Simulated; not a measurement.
# Sb4Te4I4, PBE: a self-consistent calculation at fixed positions

Program: an electronic-structure code (development build), plane waves with its own PAW datasets. The cell is a slab in vacuum. It was generated, and needn't be a real material.

## Input

Lengths are in Å, energies in eV and positions fractional. Keys for the starting density, mixing and convergence are left out.

```yaml
crystal:
  lattice:
    - [7.475864, 0.0, 0.0]
    - [0.424184, 7.122704, 0.0]
    - [0.0, 0.0, 21.74851947]
  atoms:
    - { symbol: Sb, position: [0.692968, 0.574968, 0.37414188] }
    - { symbol: Sb, position: [0.557007, 0.787905, 0.55451524] }
    - { symbol: Sb, position: [0.290284, 0.489076, 0.33376556] }
    - { symbol: Sb, position: [0.063517, 0.694599, 0.52481291] }
    - { symbol: Te, position: [0.002718, 0.389434, 0.44717311] }
    - { symbol: Te, position: [0.785397, 0.60035, 0.59628449] }
    - { symbol: Te, position: [0.781714, 0.887515, 0.4619919] }
    - { symbol: Te, position: [0.560683, 0.055729, 0.63373655] }
    - { symbol: I, position: [0.487191, 0.381123, 0.47576417] }
    - { symbol: I, position: [0.352605, 0.536254, 0.66623444] }
    - { symbol: I, position: [0.273702, 0.855983, 0.41503539] }
    - { symbol: I, position: [0.101385, 0.075911, 0.59453463] }
kpoints:
  mp_grid: { grid: [3, 3, 1], shift: [0.0, 0.5, 0.0] }
magnetization:
  spin_polarized: false
scf:
  occupations: { method: fermi_dirac }
hamiltonian:
  pseudopotentials: { kind: paw }
  xc: pbe
basis:
  ecutwfc: 420
efield:
  axis: 3
  dipole_correction: true
```

## Result

- Free energy: -83904.5432 eV per cell, -6992.0453 eV per atom (its zero depends on the PAW datasets)
- Energy extrapolated to zero smearing: -83904.3811 eV per cell
- Valence electrons: 192
- k-points at the start of the run: 5
- Spin: not polarised

Electrons near each atom are the smooth valence density's integral over a sphere (radii in Å: Sb 1.40, Te 1.40, I 1.40). The spheres may overlap, only waves up to 11 Å⁻¹ are summed, and the values aren't ionic charges.

| Atom | Electrons |
|---|---|
| Sb 1 | 12.84 |
| Sb 2 | 13.48 |
| Sb 3 | 12.81 |
| Sb 4 | 13.05 |
| Te 5 | 13.99 |
| Te 6 | 14.38 |
| Te 7 | 14.10 |
| Te 8 | 13.99 |
| I 9 | 15.02 |
| I 10 | 14.99 |
| I 11 | 15.03 |
| I 12 | 14.99 |

Long-wave Fourier components of the smooth valence density, as its integral over the cell times exp(-iG·r), in electrons:

| h k l | d, Å | Re | Im |
|---|---|---|---|
| 0 0 1 | 21.748 | -154 | 8.75 |
| 0 0 2 | 10.874 | 67.9 | -9.83 |
| 1 0 0 | 7.463 | -15.7 | -5.77 |
| 0 0 3 | 7.250 | 5.95 | 1.78 |
| 0 1 0 | 7.123 | -27.9 | 32.3 |
| 1 0 1 | 7.059 | 2.15 | -9.13 |
| 1 0 -1 | 7.059 | 9.92 | 5.16 |
| 0 1 1 | 6.769 | 16.7 | -11.9 |
| 0 1 -1 | 6.769 | 15.1 | -44.0 |
| 1 0 2 | 6.153 | 19.4 | 21.9 |
| 1 0 -2 | 6.153 | 6.53 | 8.52 |
| 0 1 2 | 5.958 | 6.53 | -4.51 |
| 0 1 -2 | 5.958 | 6.09 | 39.4 |
| 0 0 4 | 5.437 | -31.7 | 10.2 |

This state isn't known to be the ground state.
